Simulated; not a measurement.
# CrF6Mg, PBE: a self-consistent calculation at fixed positions

Program: an electronic-structure code (development build), plane waves with its own PAW datasets. The cell is a slab in vacuum. It was generated, and needn't be a real material.

## Input

Lengths are in Å, energies in eV and positions fractional. Keys for the starting density, mixing and convergence are left out.

```yaml
crystal:
  lattice:
    - [5.07459, 0.0, 0.0]
    - [-2.540359, 4.607074, 0.0]
    - [0.0, 0.0, 17.107514]
  atoms:
    - { symbol: Cr, position: [0.188274, 0.812999, 0.142881] }
    - { symbol: F, position: [0.940095, 0.501441, 0.202456] }
    - { symbol: F, position: [0.399037, 0.630415, 0.105812] }
    - { symbol: F, position: [0.931991, 0.68267, 0.057472] }
    - { symbol: F, position: [0.455001, 0.128887, 0.081629] }
    - { symbol: F, position: [0.990273, 0.00895, 0.172612] }
    - { symbol: F, position: [0.45076, 0.942256, 0.222672] }
    - { symbol: Mg, position: [0.523385, 0.464861, 0.018795] }
kpoints:
  mp_grid: { grid: [4, 4, 1], shift: [0.5, 0.0, 0.0] }
magnetization:
  spin_polarized: false
scf:
  occupations: { method: fermi_dirac }
  lower_state_search: "off"
hamiltonian:
  pseudopotentials: { kind: paw }
  xc: pbe
basis:
  ecutwfc: 420
```

## Result

- Free energy: -10153.0190 eV per cell, -1269.1274 eV per atom (its zero depends on the PAW datasets)
- Energy extrapolated to zero smearing: -10152.8324 eV per cell
- Valence electrons: 66
- k-points at the start of the run: 8
- Spin: not polarised

Electrons near each atom are the smooth valence density's integral over a sphere (radii in Å: Cr 1.40, F 0.96, Mg 1.40). The spheres may overlap, only waves up to 11 Å⁻¹ are summed, and the values aren't ionic charges.

| Atom | Electrons |
|---|---|
| Cr 1 | 15.06 |
| F 2 | 6.61 |
| F 3 | 6.73 |
| F 4 | 6.76 |
| F 5 | 6.74 |
| F 6 | 6.62 |
| F 7 | 6.61 |
| Mg 8 | 9.25 |

Long-wave Fourier components of the smooth valence density, as its integral over the cell times exp(-iG·r), in electrons:

| h k l | d, Å | Re | Im |
|---|---|---|---|
| 0 0 1 | 17.108 | 42.7 | -41.9 |
| 0 0 2 | 8.554 | 0.27 | -43.7 |
| 0 0 3 | 5.702 | -17.1 | -16.2 |
| 0 1 0 | 4.607 | -0.21 | 16.3 |
| 0 1 1 | 4.449 | 7.28 | 3.65 |
| 0 1 -1 | 4.449 | -17.3 | 16.1 |
| 1 -1 0 | 4.446 | -8.34 | -17.6 |
| 1 0 0 | 4.444 | -2.96 | -11.1 |
| 1 -1 1 | 4.303 | -7.99 | -1.57 |
| 1 -1 -1 | 4.303 | 9.44 | -26.0 |
| 1 0 1 | 4.301 | -14.7 | -10.0 |
| 1 0 -1 | 4.301 | 3.82 | -3.17 |
| 0 0 4 | 4.277 | -5.58 | 1.72 |
| 0 1 2 | 4.056 | 1.14 | -6.28 |

This state isn't known to be the ground state.
